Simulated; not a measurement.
# INaH3, a composed functional: a self-consistent calculation at fixed positions

Program: an electronic-structure code (development build), plane waves with its own PAW datasets. The cell is a known structure type with other elements put in, at an estimated volume. It was generated, and needn't be a real material.

## Input

Lengths are in Å, energies in eV and positions fractional. Keys for the starting density, mixing and convergence are left out.

```yaml
crystal:
  lattice:
    - [4.034393, 0.0, 0.0]
    - [0.0, 4.034393, 0.0]
    - [0.0, 0.0, 4.034393]
  atoms:
    - { symbol: I, position: [0.0, 0.0, 0.0] }
    - { symbol: Na, position: [0.5, 0.5, 0.5] }
    - { symbol: H, position: [0.5, 0.0, 0.0] }
    - { symbol: H, position: [0.0, 0.5, 0.0] }
    - { symbol: H, position: [0.0, 0.0, 0.5] }
kpoints:
  mp_grid: { grid: [5, 5, 5], shift: [0.5, 0.5, 0.5] }
magnetization:
  spin_polarized: false
scf:
  occupations: { method: fermi_dirac }
  lower_state_search: "off"
hamiltonian:
  pseudopotentials: { kind: paw }
  xc: { exchange: r2scan, correlation: pbesol }
basis:
  ecutwfc: 500
```

## Result

- Free energy: -9072.4729 eV per cell, -1814.4946 eV per atom (its zero depends on the PAW datasets)
- Energy extrapolated to zero smearing: -9072.4563 eV per cell
- Valence electrons: 29
- k-points at the start of the run: 10
- Spin: not polarised

Electrons near each atom are the smooth valence density's integral over a sphere (radii in Å: I 1.40, Na 1.40, H 0.66). The spheres may overlap, only waves up to 11 Å⁻¹ are summed, and the values aren't ionic charges.

| Atom | Electrons |
|---|---|
| I 1 | 15.19 |
| Na 2 | 8.22 |
| H 3 | 0.64 |
| H 4 | 0.64 |
| H 5 | 0.64 |

Long-wave Fourier components of the smooth valence density, as its integral over the cell times exp(-iG·r), in electrons:

| h k l | d, Å | Re | Im |
|---|---|---|---|
| 0 0 1 | 4.034 | 5.85 | 0.00 |
| 0 1 0 | 4.034 | 5.85 | 0.00 |
| 1 0 0 | 4.034 | 5.85 | 0.00 |
| 0 1 1 | 2.853 | 15.4 | 0.00 |
| 0 1 -1 | 2.853 | 15.4 | 0.00 |
| 1 0 1 | 2.853 | 15.4 | 0.00 |
| 1 0 -1 | 2.853 | 15.4 | 0.00 |
| 1 1 0 | 2.853 | 15.4 | 0.00 |
| 1 -1 0 | 2.853 | 15.4 | 0.00 |
| 1 1 1 | 2.329 | 0.26 | 0.00 |
| 1 1 -1 | 2.329 | 0.26 | 0.00 |
| 1 -1 1 | 2.329 | 0.26 | 0.00 |
| 1 -1 -1 | 2.329 | 0.26 | 0.00 |
| 0 0 2 | 2.017 | 13.3 | 0.00 |

This state isn't known to be the ground state.
